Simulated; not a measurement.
# ErAl, PBE: a self-consistent calculation at fixed positions

Program: an electronic-structure code (development build), plane waves with its own PAW datasets. The system is an isolated atom, molecule or cluster in a periodic box.

## Input

Lengths are in Å, energies in eV and positions fractional. Keys for the starting density, mixing and convergence are left out.

```yaml
crystal:
  lattice:
    - [7.822386, 0.0, 0.0]
    - [0.0, 12.275016, 0.0]
    - [0.0, 0.0, 8.423814]
  atoms:
    - { symbol: Er, position: [0.12232, 0.648651, 0.544763] }
    - { symbol: Al, position: [0.021696, 0.416002, 0.251497] }
kpoints:
  mp_grid: { grid: [1, 1, 1], shift: [0.0, 0.0, 0.0] }
magnetization:
  spin_polarized: false
scf:
  occupations: { method: fermi_dirac }
  lower_state_search: "off"
hamiltonian:
  pseudopotentials: { kind: paw }
  xc: pbe
basis:
  ecutwfc: 420
```

## Result

- Free energy: -12618.9696 eV per cell, -6309.4848 eV per atom (its zero depends on the PAW datasets)
- Energy extrapolated to zero smearing: -12618.5744 eV per cell
- Valence electrons: 25
- k-points at the start of the run: 1
- Spin: not polarised

Electrons near each atom are the smooth valence density's integral over a sphere (radii in Å: Er 1.40, Al 1.40). The spheres may overlap, only waves up to 11 Å⁻¹ are summed, and the values aren't ionic charges.

| Atom | Electrons |
|---|---|
| Er 1 | 19.91 |
| Al 2 | 1.55 |

Long-wave Fourier components of the smooth valence density, as its integral over the cell times exp(-iG·r), in electrons:

| h k l | d, Å | Re | Im |
|---|---|---|---|
| 0 1 0 | 12.275 | -15.0 | 15.7 |
| 0 0 1 | 8.424 | -19.6 | 3.24 |
| 1 0 0 | 7.822 | 16.8 | -14.3 |
| 0 1 1 | 6.946 | 5.93 | -16.7 |
| 0 1 -1 | 6.946 | 16.8 | -13.9 |
| 1 1 0 | 6.597 | 0.60 | 18.6 |
| 1 -1 0 | 6.597 | -21.0 | -1.92 |
| 0 2 0 | 6.138 | -4.67 | -16.8 |
| 1 0 1 | 5.732 | -9.76 | 14.6 |
| 1 0 -1 | 5.732 | -16.5 | 10.8 |
| 1 1 1 | 5.194 | -7.90 | -15.5 |
| 1 1 -1 | 5.194 | 3.42 | -19.9 |
| 1 -1 1 | 5.194 | 19.4 | -0.83 |
| 1 -1 -1 | 5.194 | 15.7 | 6.63 |

This state isn't known to be the ground state.
